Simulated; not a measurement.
# Fe4Ti4O12, PBE +U: a self-consistent calculation at fixed positions

Program: an electronic-structure code (development build), plane waves with its own PAW datasets. The cell matches entry 9000909 of the Crystallography Open Database, at 1.029 times its volume per atom.

## Input

Lengths are in Å, energies in eV and positions fractional. Keys for the starting density, mixing and convergence are left out.

```yaml
crystal:
  lattice:
    - [2.58887515, 1.49469171, 4.77487931]
    - [-5.17775029, 2.98938342, 9.54975863]
    - [0.0, -2.98937332, 4.77487931]
  atoms:
    - { symbol: Fe, position: [0.35689, 0.178445, 0.35689], spin: 4.0 }
    - { symbol: Fe, position: [0.35689, 0.678445, 0.35689], spin: -4.0 }
    - { symbol: Fe, position: [0.64311, 0.321555, 0.64311], spin: 4.0 }
    - { symbol: Fe, position: [0.64311, 0.821555, 0.64311], spin: -4.0 }
    - { symbol: Ti, position: [0.14722, 0.07361, 0.14722], spin: 1.0 }
    - { symbol: Ti, position: [0.14722, 0.57361, 0.14722], spin: -1.0 }
    - { symbol: Ti, position: [0.85278, 0.42639, 0.85278], spin: 1.0 }
    - { symbol: Ti, position: [0.85278, 0.92639, 0.85278], spin: -1.0 }
    - { symbol: O, position: [0.56415, 0.47538, 0.21997] }
    - { symbol: O, position: [0.56415, 0.97538, 0.21997] }
    - { symbol: O, position: [0.21997, 0.282075, 0.95076] }
    - { symbol: O, position: [0.21997, 0.782075, 0.95076] }
    - { symbol: O, position: [0.95076, 0.109985, 0.56415] }
    - { symbol: O, position: [0.95076, 0.609985, 0.56415] }
    - { symbol: O, position: [0.43585, 0.02462, 0.78003] }
    - { symbol: O, position: [0.43585, 0.52462, 0.78003] }
    - { symbol: O, position: [0.78003, 0.217925, 0.04924] }
    - { symbol: O, position: [0.78003, 0.717925, 0.04924] }
    - { symbol: O, position: [0.04924, 0.390015, 0.43585] }
    - { symbol: O, position: [0.04924, 0.890015, 0.43585] }
kpoints:
  mp_grid: { grid: [4, 2, 4], shift: [0.5, 0.0, 0.5] }
magnetization:
  spin_polarized: true
scf:
  occupations: { method: fermi_dirac }
hamiltonian:
  pseudopotentials: { kind: paw }
  xc: pbe
  hubbard:
    projectors: all-electron-ortho-atomic
    sites:
      - { species: Fe, l: d, u_eff: 4.19 }
      - { species: Ti, l: d, u_eff: 6.84 }
basis:
  ecutwfc: 420
```

## Result

- Free energy: -34717.3226 eV per cell, -1735.8661 eV per atom (its zero depends on the PAW datasets)
- Energy extrapolated to zero smearing: -34717.3226 eV per cell
- Valence electrons: 184
- k-points at the start of the run: 16
- Spin: collinear
- Total spin moment of the cell: about 0.0 μB

Electrons near each atom are the smooth valence density's integral over a sphere (radii in Å: Fe 1.40, Ti 1.40, O 0.95). The spheres may overlap, only waves up to 11 Å⁻¹ are summed, and the values aren't ionic charges. The spin moments are the program's own, from other spheres that don't overlap.

| Atom | Electrons | Spin moment, μB |
|---|---|---|
| Fe 1 | 15.24 | 3.44 |
| Fe 2 | 15.24 | -3.44 |
| Fe 3 | 15.24 | 3.44 |
| Fe 4 | 15.24 | -3.44 |
| Ti 5 | 11.64 | 0.00 |
| Ti 6 | 11.64 | 0.00 |
| Ti 7 | 11.64 | 0.00 |
| Ti 8 | 11.64 | 0.00 |
| O 9 | 5.76 | 0.00 |
| O 10 | 5.76 | 0.00 |
| O 11 | 5.76 | 0.04 |
| O 12 | 5.76 | -0.04 |
| O 13 | 5.76 | 0.04 |
| O 14 | 5.76 | -0.04 |
| O 15 | 5.76 | 0.00 |
| O 16 | 5.76 | 0.00 |
| O 17 | 5.76 | 0.04 |
| O 18 | 5.76 | -0.04 |
| O 19 | 5.76 | 0.04 |
| O 20 | 5.76 | -0.04 |

Long-wave Fourier components of the smooth valence density, as its integral over the cell times exp(-iG·r), in electrons:

| h k l | d, Å | Re | Im |
|---|---|---|---|
| 1 2 1 | 4.775 | 8.30 | 0.00 |
| 1 0 0 | 4.279 | -6.81 | 0.00 |
| 0 2 0 | 4.279 | -6.80 | 0.00 |
| 0 0 1 | 4.279 | -6.86 | 0.00 |
| 1 2 0 | 3.801 | -26.6 | 0.00 |
| 0 2 1 | 3.801 | -26.7 | 0.00 |
| 1 0 1 | 3.801 | -26.6 | 0.00 |
| 1 4 1 | 2.798 | -57.2 | 0.00 |
| 2 2 1 | 2.798 | -57.0 | 0.00 |
| 1 2 2 | 2.798 | -57.4 | 0.00 |
| 1 0 -1 | 2.589 | 43.0 | 0.00 |
| 0 2 -1 | 2.589 | 42.8 | 0.00 |
| 1 -2 0 | 2.589 | 42.8 | 0.00 |
| 2 4 1 | 2.414 | 3.91 | 0.00 |

This state isn't known to be the ground state.
